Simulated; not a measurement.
# Si4Hf2, r2SCAN: a self-consistent calculation at fixed positions

Program: an electronic-structure code (development build), plane waves with its own PAW datasets. The cell is strained, with displaced atoms. It was generated, and needn't be a real material.

## Input

Lengths are in Å, energies in eV and positions fractional. Keys for the starting density, mixing and convergence are left out.

```yaml
crystal:
  lattice:
    - [3.583167, -0.003107, 0.057307]
    - [1.797747, -7.419383, 0.265052]
    - [-0.056823, 0.118151, -3.659504]
  atoms:
    - { symbol: Si, position: [0.427809, 0.143321, 0.694191] }
    - { symbol: Si, position: [0.578444, 0.884567, 0.291704] }
    - { symbol: Hf, position: [0.148979, 0.793249, 0.768723] }
    - { symbol: Hf, position: [0.911266, 0.213338, 0.263934] }
    - { symbol: Si, position: [0.701571, 0.531273, 0.722169] }
    - { symbol: Si, position: [0.244863, 0.523263, 0.209226] }
kpoints:
  mp_grid: { grid: [5, 3, 5], shift: [0.0, 0.0, 0.0] }
magnetization:
  spin_polarized: false
scf:
  occupations: { method: fermi_dirac }
  lower_state_search: "off"
hamiltonian:
  pseudopotentials: { kind: paw }
  xc: r2scan
basis:
  ecutwfc: 500
```

## Result

- Free energy: -34024.1653 eV per cell, -5670.6942 eV per atom (its zero depends on the PAW datasets)
- Energy extrapolated to zero smearing: -34024.1457 eV per cell
- Valence electrons: 68
- k-points at the start of the run: 38
- Spin: not polarised

Electrons near each atom are the smooth valence density's integral over a sphere (radii in Å: Si 1.40, Hf 1.40). The spheres may overlap, only waves up to 11 Å⁻¹ are summed, and the values aren't ionic charges.

| Atom | Electrons |
|---|---|
| Si 1 | 3.75 |
| Si 2 | 3.68 |
| Hf 3 | 24.36 |
| Hf 4 | 24.21 |
| Si 5 | 3.63 |
| Si 6 | 3.54 |

Long-wave Fourier components of the smooth valence density, as the integral over the cell of the density times exp(-iG·r), in electrons:

| h k l | d, Å | Re | Im |
|---|---|---|---|
| 0 1 0 | 7.406 | 10.0 | 0.49 |
| 0 2 0 | 3.703 | -31.5 | 0.26 |
| 0 0 1 | 3.652 | -0.38 | -0.01 |
| 1 1 0 | 3.482 | 28.8 | -6.37 |
| 1 0 0 | 3.481 | 24.2 | -5.35 |
| 0 1 -1 | 3.362 | 33.6 | 3.42 |
| 0 1 1 | 3.196 | -33.7 | 4.27 |
| 1 2 0 | 2.900 | -11.5 | 2.70 |
| 1 -1 0 | 2.899 | -16.2 | 2.83 |
| 0 2 -1 | 2.688 | 13.6 | 1.29 |
| 1 1 -1 | 2.580 | 16.7 | -1.73 |
| 1 0 -1 | 2.540 | -19.5 | 1.73 |
| 0 2 1 | 2.521 | -13.7 | 1.99 |
| 1 0 1 | 2.501 | 19.8 | -6.36 |

This state isn't known to be the ground state.
